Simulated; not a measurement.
# Rh4Dy4Sn4, PBE: a self-consistent calculation at fixed positions

Program: an electronic-structure code (development build), plane waves with its own PAW datasets. The cell is disordered. It was generated, and needn't be a real material.

## Input

Lengths are in Å, energies in eV and positions fractional. Keys for the starting density, mixing and convergence are left out.

```yaml
crystal:
  lattice:
    - [6.55572, 0.291819, -0.782986]
    - [-0.725946, 6.178379, 0.40376]
    - [1.444643, -1.31889, 6.271339]
  atoms:
    - { symbol: Rh, position: [0.877237, 0.428916, 0.429181] }
    - { symbol: Rh, position: [0.700714, 0.891945, 0.678666] }
    - { symbol: Rh, position: [0.951822, 0.825246, 0.341169] }
    - { symbol: Rh, position: [0.968647, 0.057643, 0.039886] }
    - { symbol: Dy, position: [0.238303, 0.198519, 0.453091] }
    - { symbol: Dy, position: [0.970128, 0.455141, 0.857486] }
    - { symbol: Dy, position: [0.326274, 0.712893, 0.492343] }
    - { symbol: Dy, position: [0.369675, 0.780988, 0.982203] }
    - { symbol: Sn, position: [0.554301, 0.392148, 0.719251] }
    - { symbol: Sn, position: [0.312126, 0.316564, 0.039935] }
    - { symbol: Sn, position: [0.647498, 0.561599, 0.181746] }
    - { symbol: Sn, position: [0.629908, 0.027137, 0.298522] }
kpoints:
  mp_grid: { grid: [3, 3, 3], shift: [0.5, 0.0, 0.5] }
magnetization:
  spin_polarized: false
scf:
  occupations: { method: fermi_dirac }
  lower_state_search: "off"
hamiltonian:
  pseudopotentials: { kind: paw }
  xc: pbe
basis:
  ecutwfc: 420
```

## Result

- Free energy: -92115.3964 eV per cell, -7676.2830 eV per atom (its zero depends on the PAW datasets)
- Energy extrapolated to zero smearing: -92113.8858 eV per cell
- Valence electrons: 204
- k-points at the start of the run: 14
- Spin: not polarised

Electrons near each atom are the smooth valence density's integral over a sphere (radii in Å: Rh 1.40, Dy 1.40, Sn 1.40). The spheres may overlap, only waves up to 11 Å⁻¹ are summed, and the values aren't ionic charges.

| Atom | Electrons |
|---|---|
| Rh 1 | 16.21 |
| Rh 2 | 16.01 |
| Rh 3 | 16.34 |
| Rh 4 | 16.13 |
| Dy 5 | 18.11 |
| Dy 6 | 18.03 |
| Dy 7 | 18.08 |
| Dy 8 | 18.08 |
| Sn 9 | 12.48 |
| Sn 10 | 12.57 |
| Sn 11 | 12.58 |
| Sn 12 | 12.48 |

Long-wave Fourier components of the smooth valence density, as its integral over the cell times exp(-iG·r), in electrons:

| h k l | d, Å | Re | Im |
|---|---|---|---|
| 1 0 0 | 6.564 | 2.53 | 1.21 |
| 0 0 1 | 6.458 | -8.98 | -13.5 |
| 0 1 0 | 6.138 | -6.27 | 7.80 |
| 0 1 -1 | 4.843 | -5.00 | 10.7 |
| 1 0 1 | 4.812 | 0.90 | -11.3 |
| 1 -1 0 | 4.636 | 4.39 | 14.5 |
| 1 0 -1 | 4.420 | 2.33 | 4.01 |
| 1 1 0 | 4.345 | -4.88 | -14.1 |
| 0 1 1 | 4.138 | 0.97 | -17.7 |
| 1 -1 1 | 4.130 | -6.93 | -4.39 |
| 1 1 -1 | 3.700 | 11.8 | -3.21 |
| 1 1 1 | 3.517 | 13.3 | -12.7 |
| 1 -1 -1 | 3.484 | 15.4 | 23.9 |
| 2 0 0 | 3.282 | -0.55 | 26.7 |

This state isn't known to be the ground state.
